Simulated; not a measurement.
# Te2Pb4Se4, PBE: a self-consistent calculation at fixed positions

Program: an electronic-structure code (development build), plane waves with its own PAW datasets. The cell is a known structure type with other elements put in, at an estimated volume. It was generated, and needn't be a real material.

## Input

Lengths are in Å, energies in eV and positions fractional. Keys for the starting density, mixing and convergence are left out.

```yaml
crystal:
  lattice:
    - [0.0, 7.743318, 0.0]
    - [7.743318, 0.0, 0.0]
    - [3.871659, 3.871659, -5.716042]
  atoms:
    - { symbol: Te, position: [0.021, 0.021, 0.958] }
    - { symbol: Te, position: [0.771, 0.271, 0.458] }
    - { symbol: Pb, position: [0.61, 0.41, 0.18] }
    - { symbol: Pb, position: [0.16, 0.46, 0.68] }
    - { symbol: Pb, position: [0.21, 0.41, 0.18] }
    - { symbol: Pb, position: [0.16, 0.86, 0.68] }
    - { symbol: Se, position: [0.95, 0.67, 0.66] }
    - { symbol: Se, position: [0.42, 0.64, 0.16] }
    - { symbol: Se, position: [0.39, 0.67, 0.66] }
    - { symbol: Se, position: [0.42, 0.2, 0.16] }
kpoints:
  mp_grid: { grid: [3, 3, 3], shift: [0.0, 0.0, 0.0] }
magnetization:
  spin_polarized: false
scf:
  occupations: { method: gaussian, width: 0.1863 }
  lower_state_search: "off"
hamiltonian:
  pseudopotentials: { kind: paw }
  xc: pbe
basis:
  ecutwfc: 420
```

## Result

- Free energy: -83451.2897 eV per cell, -8345.1290 eV per atom (its zero depends on the PAW datasets)
- Energy extrapolated to zero smearing: -83451.2274 eV per cell
- Valence electrons: 152
- k-points at the start of the run: 6
- Spin: not polarised

Electrons near each atom are the smooth valence density's integral over a sphere (radii in Å: Te 1.40, Pb 1.40, Se 1.40). The spheres may overlap, only waves up to 11 Å⁻¹ are summed, and the values aren't ionic charges.

| Atom | Electrons |
|---|---|
| Te 1 | 14.06 |
| Te 2 | 14.06 |
| Pb 3 | 12.45 |
| Pb 4 | 12.45 |
| Pb 5 | 12.45 |
| Pb 6 | 12.45 |
| Se 7 | 15.42 |
| Se 8 | 15.42 |
| Se 9 | 15.42 |
| Se 10 | 15.42 |

Long-wave Fourier components of the smooth valence density, as its integral over the cell times exp(-iG·r), in electrons:

| h k l | d, Å | Re | Im |
|---|---|---|---|
| 0 1 0 | 6.411 | -30.5 | 0.59 |
| 0 1 1 | 6.411 | -30.5 | -0.59 |
| 1 0 0 | 6.411 | -0.59 | -30.5 |
| 1 0 1 | 6.411 | -0.59 | 30.5 |
| 1 1 0 | 3.954 | 32.2 | 12.5 |
| 1 1 2 | 3.954 | 32.2 | -12.5 |
| 1 -1 1 | 3.954 | 32.2 | -12.5 |
| 1 -1 -1 | 3.954 | 32.2 | 12.5 |
| 0 2 1 | 3.872 | 28.2 | 0.00 |
| 2 0 1 | 3.872 | 28.2 | 0.00 |
| 0 1 2 | 3.419 | 44.2 | 16.5 |
| 0 1 -1 | 3.419 | 44.2 | -16.5 |
| 1 0 2 | 3.419 | -16.5 | 44.2 |
| 1 0 -1 | 3.419 | -16.5 | -44.2 |

This state isn't known to be the ground state.
